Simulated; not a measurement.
# Sn2S2Te, PBE: a self-consistent calculation at fixed positions

Program: an electronic-structure code (development build), plane waves with its own PAW datasets. The cell is a known structure type with other elements put in, then strained and with its atoms displaced. It was generated, and needn't be a real material.

## Input

Lengths are in Å, energies in eV and positions fractional. Keys for the starting density, mixing and convergence are left out.

```yaml
crystal:
  lattice:
    - [4.021822, 0.062341, -0.024795]
    - [-1.956922, 3.25803, -0.021755]
    - [-2.050486, 0.973666, 9.210694]
  atoms:
    - { symbol: Sn, position: [0.413242, 0.550537, 0.200735] }
    - { symbol: Sn, position: [0.627953, 0.405002, 0.801754] }
    - { symbol: S, position: [0.185465, 0.785345, 0.638068] }
    - { symbol: S, position: [0.855555, 0.212459, 0.36836] }
    - { symbol: Te, position: [0.970556, 0.980333, 0.986034] }
kpoints:
  mp_grid: { grid: [5, 6, 2], shift: [0.5, 0.5, 0.0] }
magnetization:
  spin_polarized: false
scf:
  occupations: { method: fermi_dirac, width: 0.0904 }
  lower_state_search: "off"
hamiltonian:
  pseudopotentials: { kind: paw }
  xc: pbe
basis:
  ecutwfc: 420
```

## Result

- Free energy: -20832.6615 eV per cell, -4166.5323 eV per atom (its zero depends on the PAW datasets)
- Energy extrapolated to zero smearing: -20832.6366 eV per cell
- Valence electrons: 56
- k-points at the start of the run: 30
- Spin: not polarised

Electrons near each atom are the smooth valence density's integral over a sphere (radii in Å: Sn 1.40, S 1.32, Te 1.40). The spheres may overlap, only waves up to 11 Å⁻¹ are summed, and the values aren't ionic charges.

| Atom | Electrons |
|---|---|
| Sn 1 | 12.16 |
| Sn 2 | 12.27 |
| S 3 | 5.16 |
| S 4 | 5.13 |
| Te 5 | 14.33 |

Long-wave Fourier components of the smooth valence density, as its integral over the cell times exp(-iG·r), in electrons:

| h k l | d, Å | Re | Im |
|---|---|---|---|
| 0 0 1 | 9.208 | 15.6 | 1.39 |
| 0 0 2 | 4.604 | -5.99 | 2.49 |
| 1 0 0 | 3.443 | -0.43 | 3.31 |
| 1 0 -1 | 3.391 | 10.3 | 0.93 |
| 1 -1 -1 | 3.357 | -2.42 | 3.07 |
| 1 -1 0 | 3.285 | 12.9 | -0.73 |
| 0 1 0 | 3.272 | -4.07 | -0.89 |
| 0 1 1 | 3.184 | 6.91 | 2.45 |
| 1 0 1 | 3.081 | -2.76 | 4.23 |
| 0 0 3 | 3.069 | 0.22 | 2.53 |
| 1 -1 -2 | 3.037 | -0.41 | 2.13 |
| 0 1 -1 | 2.992 | 1.18 | -1.27 |
| 1 0 -2 | 2.972 | 29.3 | -2.09 |
| 1 -1 1 | 2.885 | 28.8 | -3.63 |

This state isn't known to be the ground state.
